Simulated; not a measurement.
# C2BH6Cl, PBE: a self-consistent calculation at fixed positions

Program: an electronic-structure code (development build), plane waves with its own PAW datasets. The system is an isolated atom, molecule or cluster in a periodic box.

## Input

Lengths are in Å, energies in eV and positions fractional. Keys for the starting density, mixing and convergence are left out.

```yaml
crystal:
  lattice:
    - [10.359296, 0.0, 0.0]
    - [0.0, 12.025573, 0.0]
    - [0.0, 0.0, 9.869729]
  atoms:
    - { symbol: C, position: [0.553764742, 0.559632228, 0.453975834] }
    - { symbol: C, position: [0.458252657, 0.488628719, 0.533793779] }
    - { symbol: B, position: [0.487613494, 0.359579179, 0.552955373] }
    - { symbol: H, position: [0.64613489, 0.555301063, 0.534345005] }
    - { symbol: H, position: [0.589730665, 0.514295443, 0.371417859] }
    - { symbol: Cl, position: [0.507150319, 0.69516683, 0.443462814] }
    - { symbol: H, position: [0.430782166, 0.530556356, 0.628582141] }
    - { symbol: H, position: [0.35386511, 0.5057982, 0.47040121] }
    - { symbol: H, position: [0.596062649, 0.338410845, 0.543310037] }
    - { symbol: H, position: [0.394497094, 0.30483317, 0.530714118] }
kpoints:
  mp_grid: { grid: [1, 1, 1], shift: [0.0, 0.0, 0.0] }
magnetization:
  spin_polarized: false
scf:
  occupations: { method: gaussian, width: 0.0291 }
  lower_state_search: "off"
hamiltonian:
  pseudopotentials: { kind: paw }
  xc: pbe
basis:
  ecutwfc: 420
```

## Result

- Free energy: -1831.9513 eV per cell, -183.1951 eV per atom (its zero depends on the PAW datasets)
- Energy extrapolated to zero smearing: -1831.9513 eV per cell
- Valence electrons: 24
- k-points at the start of the run: 1
- Spin: not polarised

Electrons near each atom are the smooth valence density's integral over a sphere (radii in Å: C 1.06, B 1.15, H 0.66, Cl 1.28). The spheres may overlap, only waves up to 11 Å⁻¹ are summed, and the values aren't ionic charges.

| Atom | Electrons |
|---|---|
| C 1 | 4.51 |
| C 2 | 4.44 |
| B 3 | 3.29 |
| H 4 | 0.73 |
| H 5 | 0.93 |
| Cl 6 | 6.43 |
| H 7 | 0.85 |
| H 8 | 0.70 |
| H 9 | 0.82 |
| H 10 | 0.79 |

Long-wave Fourier components of the smooth valence density, as its integral over the cell times exp(-iG·r), in electrons:

| h k l | d, Å | Re | Im |
|---|---|---|---|
| 0 1 0 | 12.026 | -16.1 | 4.23 |
| 1 0 0 | 10.359 | -21.0 | 0.39 |
| 0 0 1 | 9.870 | -21.3 | -1.23 |
| 1 1 0 | 7.849 | 12.6 | -4.33 |
| 1 -1 0 | 7.849 | 15.1 | 3.82 |
| 0 1 1 | 7.629 | 17.7 | -3.33 |
| 0 1 -1 | 7.629 | 10.8 | -3.75 |
| 1 0 1 | 7.146 | 19.6 | 0.88 |
| 1 0 -1 | 7.146 | 17.6 | -1.46 |
| 1 1 1 | 6.143 | -15.2 | 3.64 |
| 1 1 -1 | 6.143 | -7.16 | 3.58 |
| 1 -1 1 | 6.143 | -11.1 | -3.62 |
| 1 -1 -1 | 6.143 | -15.7 | -2.87 |
| 0 2 0 | 6.013 | 2.98 | -3.02 |

This state isn't known to be the ground state.
